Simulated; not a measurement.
# La8Au7NiGe8, r2SCAN +U: a self-consistent calculation at fixed positions

Program: an electronic-structure code (development build), plane waves with its own PAW datasets. The cell is a crystal's, with a point defect. It was generated, and needn't be a real material.

## Input

Lengths are in Å, energies in eV and positions fractional. Keys for the starting density, mixing and convergence are left out.

```yaml
crystal:
  lattice:
    - [9.082403, 0.040627, 0.006373]
    - [-4.506018, 7.935131, -0.031011]
    - [0.005828, -0.02938, 8.374657]
  atoms:
    - { symbol: La, position: [0.995611, 0.00706, 0.99125] }
    - { symbol: La, position: [0.969606, 0.481889, 0.029011] }
    - { symbol: La, position: [0.489683, 0.996221, 0.005956] }
    - { symbol: La, position: [0.494553, 0.499761, 0.024568] }
    - { symbol: La, position: [0.988753, 0.986358, 0.503891] }
    - { symbol: La, position: [0.024168, 0.511908, 0.496988] }
    - { symbol: La, position: [0.483112, 0.998502, 0.498616] }
    - { symbol: La, position: [0.484866, 0.505545, 0.502415] }
    - { symbol: Au, position: [0.154797, 0.319068, 0.288857] }
    - { symbol: Au, position: [0.174936, 0.850433, 0.255629] }
    - { symbol: Au, position: [0.683966, 0.340443, 0.23384] }
    - { symbol: Au, position: [0.680892, 0.842823, 0.23488] }
    - { symbol: Au, position: [0.324414, 0.154496, 0.762985] }
    - { symbol: Au, position: [0.338161, 0.661582, 0.751457] }
    - { symbol: Au, position: [0.842995, 0.162076, 0.735444] }
    - { symbol: Ni, position: [0.836947, 0.653607, 0.76772] }
    - { symbol: Ge, position: [0.156479, 0.342503, 0.779461] }
    - { symbol: Ge, position: [0.166863, 0.830894, 0.781467] }
    - { symbol: Ge, position: [0.652905, 0.335325, 0.775881] }
    - { symbol: Ge, position: [0.663328, 0.836164, 0.785163] }
    - { symbol: Ge, position: [0.332404, 0.163319, 0.272073] }
    - { symbol: Ge, position: [0.336662, 0.659669, 0.278112] }
    - { symbol: Ge, position: [0.839754, 0.173061, 0.278051] }
    - { symbol: Ge, position: [0.802039, 0.660512, 0.276233] }
kpoints:
  mp_grid: { grid: [3, 3, 2], shift: [0.5, 0.0, 0.5] }
magnetization:
  spin_polarized: false
scf:
  occupations: { method: fermi_dirac }
  lower_state_search: "off"
hamiltonian:
  pseudopotentials: { kind: paw }
  xc: r2scan
  hubbard:
    projectors: all-electron-ortho-atomic
    sites: [{ species: Ni, l: d, u_eff: 6.25 }]
basis:
  ecutwfc: 500
```

## Result

- Free energy: -182547.9585 eV per cell, -7606.1649 eV per atom (its zero depends on the PAW datasets)
- Energy extrapolated to zero smearing: -182547.8610 eV per cell
- Valence electrons: 351
- k-points at the start of the run: 9
- Spin: not polarised

Electrons near each atom are the smooth valence density's integral over a sphere (radii in Å: La 1.40, Au 1.40, Ni 1.38, Ge 1.40). The spheres may overlap, only waves up to 11 Å⁻¹ are summed, and the values aren't ionic charges.

| Atom | Electrons |
|---|---|
| La 1 | 8.12 |
| La 2 | 8.13 |
| La 3 | 8.11 |
| La 4 | 8.09 |
| La 5 | 8.09 |
| La 6 | 8.11 |
| La 7 | 8.09 |
| La 8 | 8.11 |
| Au 9 | 18.03 |
| Au 10 | 17.93 |
| Au 11 | 17.99 |
| Au 12 | 17.99 |
| Au 13 | 17.95 |
| Au 14 | 17.98 |
| Au 15 | 17.93 |
| Ni 16 | 17.49 |
| Ge 17 | 13.04 |
| Ge 18 | 12.97 |
| Ge 19 | 12.90 |
| Ge 20 | 12.95 |
| Ge 21 | 13.06 |
| Ge 22 | 13.01 |
| Ge 23 | 13.10 |
| Ge 24 | 13.10 |

Eigenvalues of the Hubbard occupation matrices (for one spin):

- Ni 16 3d: 0.87 0.90 0.93 0.94 0.94

Long-wave Fourier components of the smooth valence density, as its integral over the cell times exp(-iG·r), in electrons:

| h k l | d, Å | Re | Im |
|---|---|---|---|
| 0 0 1 | 8.374 | 1.65 | -2.99 |
| 0 1 0 | 7.955 | 1.40 | -1.83 |
| 1 0 0 | 7.918 | 2.15 | -0.32 |
| 1 -1 0 | 7.857 | 2.24 | 2.94 |
| 0 1 -1 | 5.788 | 3.57 | 3.03 |
| 1 0 -1 | 5.760 | -8.59 | 7.91 |
| 0 1 1 | 5.748 | -1.41 | 2.64 |
| 1 0 1 | 5.747 | -0.35 | 9.16 |
| 1 -1 1 | 5.744 | 0.17 | -9.66 |
| 1 -1 -1 | 5.717 | 0.10 | -6.64 |
| 1 1 0 | 4.598 | 0.21 | -11.6 |
| 1 -2 0 | 4.562 | 0.02 | -4.37 |
| 2 -1 0 | 4.541 | -0.20 | 6.75 |
| 0 0 2 | 4.187 | -152 | 33.4 |

This state isn't known to be the ground state.
